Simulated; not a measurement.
# MgLiGaAu, a composed functional: a self-consistent calculation at fixed positions

Program: an electronic-structure code (development build), plane waves with its own PAW datasets. The cell is a known structure type with other elements put in, at an estimated volume, with no exact symmetry. It was generated, and needn't be a real material.

## Input

Lengths are in Å, energies in eV and positions fractional. Keys for the starting density, mixing and convergence are left out.

```yaml
crystal:
  lattice:
    - [0.04126767, 3.11786624, 3.07395762]
    - [3.09964582, 0.05292942, 3.06229587]
    - [3.17521464, 3.18177431, -0.02264041]
  atoms:
    - { symbol: Mg, position: [0.543546, 0.46905, 0.520428] }
    - { symbol: Li, position: [0.810942, 0.800055, 0.691524] }
    - { symbol: Ga, position: [0.083527, 0.970151, 0.940301] }
    - { symbol: Au, position: [0.241639, 0.257463, 0.22993] }
kpoints:
  mp_grid: { grid: [5, 5, 5], shift: [0.0, 0.5, 0.5] }
magnetization:
  spin_polarized: false
scf:
  occupations: { method: fermi_dirac, width: 0.0124 }
  lower_state_search: "off"
hamiltonian:
  pseudopotentials: { kind: paw }
  xc: { exchange: r2scan, correlation: pbesol }
basis:
  ecutwfc: 500
```

## Result

- Free energy: -19107.9130 eV per cell, -4776.9782 eV per atom (its zero depends on the PAW datasets)
- Energy extrapolated to zero smearing: -19107.9127 eV per cell
- Valence electrons: 45
- k-points at the start of the run: 63
- Spin: not polarised

Electrons near each atom are the smooth valence density's integral over a sphere (radii in Å: Mg 1.40, Li 1.40, Ga 1.40, Au 1.40). The spheres may overlap, only waves up to 11 Å⁻¹ are summed, and the values aren't ionic charges.

| Atom | Electrons |
|---|---|
| Mg 1 | 9.21 |
| Li 2 | 2.99 |
| Ga 3 | 12.23 |
| Au 4 | 18.17 |

Long-wave Fourier components of the smooth valence density, as its integral over the cell times exp(-iG·r), in electrons:

| h k l | d, Å | Re | Im |
|---|---|---|---|
| 0 0 1 | 3.648 | 2.67 | -6.91 |
| 1 1 1 | 3.613 | 0.00 | 13.5 |
| 1 0 0 | 3.551 | 2.75 | -14.4 |
| 0 1 0 | 3.533 | 2.28 | -11.0 |
| 1 0 1 | 3.122 | 2.01 | -6.38 |
| 0 1 1 | 3.115 | 1.07 | 4.41 |
| 1 1 0 | 3.079 | 2.45 | -2.48 |
| 1 1 2 | 2.247 | 22.3 | 3.17 |
| 1 0 -1 | 2.202 | 19.8 | -8.32 |
| 0 1 -1 | 2.196 | 22.2 | -1.83 |
| 2 1 1 | 2.189 | 21.0 | -5.79 |
| 1 2 1 | 2.178 | 22.4 | 1.32 |
| 1 -1 0 | 2.165 | 20.3 | -6.83 |
| 1 0 2 | 1.903 | 0.23 | 9.05 |

This state isn't known to be the ground state.
